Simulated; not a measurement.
# InKRb2F6, a composed functional: a self-consistent calculation at fixed positions

Program: an electronic-structure code (development build), plane waves with its own PAW datasets. The cell is strained, with displaced atoms. It was generated, and needn't be a real material.

## Input

Lengths are in Å, energies in eV and positions fractional. Keys for the starting density, mixing and convergence are left out.

```yaml
crystal:
  lattice:
    - [-0.059835, 6.569135, -0.074118]
    - [6.567581, -0.059835, -0.019451]
    - [3.267657, 3.307175, -4.492901]
  atoms:
    - { symbol: In, position: [0.008718, 0.007097, 0.992925] }
    - { symbol: K, position: [0.49957, 0.503484, 0.002705] }
    - { symbol: Rb, position: [0.759643, 0.260765, 0.489332] }
    - { symbol: Rb, position: [0.244756, 0.746816, 0.509307] }
    - { symbol: F, position: [0.274834, 0.818775, 0.992114] }
    - { symbol: F, position: [0.805602, 0.739933, 0.002109] }
    - { symbol: F, position: [0.731259, 0.182406, 0.018649] }
    - { symbol: F, position: [0.195159, 0.250974, 0.00021] }
    - { symbol: F, position: [0.213057, 0.214381, 0.569781] }
    - { symbol: F, position: [0.793558, 0.79295, 0.422888] }
kpoints:
  mp_grid: { grid: [2, 2, 3], shift: [0, 0, 0] }
magnetization:
  spin_polarized: false
scf:
  occupations: { method: fermi_dirac }
hamiltonian:
  pseudopotentials: { kind: paw }
  xc:
    exchange: hjs_pbesol
    correlation: pbesol
    exx: { coeff: 0.24, omega: 0.175 }
basis:
  ecutwfc: 420
```

## Result

The hybrid ran on the mesh above. Its free energy and density were then corrected to a 4×4×4 mesh, by adding the change that a PBEsol run showed between the two meshes.

- Free energy: -18362.8201 eV per cell, -1836.2820 eV per atom (its zero depends on the PAW datasets)
- Valence electrons: 82
- k-points at the start of the run: 8
- Spin: not polarised

Electrons near each atom are the smooth valence density's integral over a sphere (radii in Å: In 1.40, K 1.40, Rb 1.40, F 0.96). The spheres may overlap, only waves up to 11 Å⁻¹ are summed, and the values aren't ionic charges.

| Atom | Electrons |
|---|---|
| In 1 | 12.05 |
| K 2 | 7.89 |
| Rb 3 | 7.43 |
| Rb 4 | 7.44 |
| F 5 | 6.72 |
| F 6 | 6.73 |
| F 7 | 6.72 |
| F 8 | 6.75 |
| F 9 | 6.79 |
| F 10 | 6.78 |

Long-wave Fourier components of the smooth valence density, as its integral over the cell times exp(-iG·r), in electrons:

| h k l | d, Å | Re | Im |
|---|---|---|---|
| 1 0 1 | 5.342 | 10.0 | 0.00 |
| 0 1 1 | 5.298 | 9.87 | 0.10 |
| 0 1 0 | 5.266 | 10.9 | -0.37 |
| 1 0 0 | 5.225 | 9.75 | -0.60 |
| 1 -1 0 | 4.687 | 16.7 | -0.22 |
| 1 1 1 | 4.601 | 16.2 | -1.52 |
| 0 0 1 | 4.445 | 18.4 | -0.54 |
| 2 0 1 | 3.284 | 14.1 | -0.08 |
| 0 2 1 | 3.283 | 14.4 | -1.60 |
| 1 -1 1 | 3.245 | 12.1 | 0.30 |
| 1 1 2 | 3.231 | 11.6 | -1.75 |
| 1 -1 -1 | 3.206 | 11.4 | -0.41 |
| 1 1 0 | 3.164 | 10.7 | -1.27 |
| 2 -1 1 | 2.822 | 9.08 | -0.31 |

This state isn't known to be the ground state.
